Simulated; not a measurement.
# Sc2Si4, PBE: a self-consistent calculation at fixed positions

Program: an electronic-structure code (development build), plane waves with its own PAW datasets. The cell is strained, with displaced atoms. It was generated, and needn't be a real material.

## Input

Lengths are in Å, energies in eV and positions fractional. Keys for the starting density, mixing and convergence are left out.

```yaml
crystal:
  lattice:
    - [5.703058, 3.271717, -0.030299]
    - [-1.900256, 3.270396, 0.004569]
    - [-0.018467, -0.005074, 4.053358]
  atoms:
    - { symbol: Sc, position: [0.007929, 0.996555, 0.999461] }
    - { symbol: Sc, position: [0.493548, 0.499788, 0.999403] }
    - { symbol: Si, position: [0.173253, 0.492911, 0.49591] }
    - { symbol: Si, position: [0.668391, 0.00531, 0.509134] }
    - { symbol: Si, position: [0.326145, 0.997045, 0.494745] }
    - { symbol: Si, position: [0.8432, 0.502288, 0.508996] }
kpoints:
  mp_grid: { grid: [3, 5, 5], shift: [0.0, 0.5, 0.0] }
magnetization:
  spin_polarized: false
scf:
  occupations: { method: fermi_dirac }
  lower_state_search: "off"
hamiltonian:
  pseudopotentials: { kind: paw }
  xc: pbe
basis:
  ecutwfc: 420
```

## Result

- Free energy: -6816.2432 eV per cell, -1136.0405 eV per atom (its zero depends on the PAW datasets)
- Energy extrapolated to zero smearing: -6816.1889 eV per cell
- Valence electrons: 38
- k-points at the start of the run: 38
- Spin: not polarised

Electrons near each atom are the smooth valence density's integral over a sphere (radii in Å: Sc 1.40, Si 1.40). The spheres may overlap, only waves up to 11 Å⁻¹ are summed, and the values aren't ionic charges.

| Atom | Electrons |
|---|---|
| Sc 1 | 9.55 |
| Sc 2 | 9.53 |
| Si 3 | 4.07 |
| Si 4 | 3.86 |
| Si 5 | 4.01 |
| Si 6 | 3.92 |

Long-wave Fourier components of the smooth valence density, as its integral over the cell times exp(-iG·r), in electrons:

| h k l | d, Å | Re | Im |
|---|---|---|---|
| 1 0 0 | 6.575 | 0.21 | -1.10 |
| 0 0 1 | 4.053 | 7.54 | 0.17 |
| 0 1 0 | 3.782 | 0.01 | 0.07 |
| 1 0 -1 | 3.465 | 0.12 | -0.52 |
| 1 0 1 | 3.436 | -0.35 | -0.50 |
| 2 0 0 | 3.287 | 10.7 | -0.04 |
| 1 -1 0 | 3.286 | 10.8 | -0.16 |
| 1 1 0 | 3.271 | 10.8 | 0.14 |
| 0 1 1 | 2.769 | 0.01 | 0.16 |
| 0 1 -1 | 2.762 | 0.01 | 0.17 |
| 2 0 -1 | 2.565 | 12.1 | -0.17 |
| 1 -1 -1 | 2.561 | 12.1 | -0.22 |
| 1 1 -1 | 2.549 | 12.0 | 0.03 |
| 1 -1 1 | 2.545 | 11.9 | -0.18 |

This state isn't known to be the ground state.
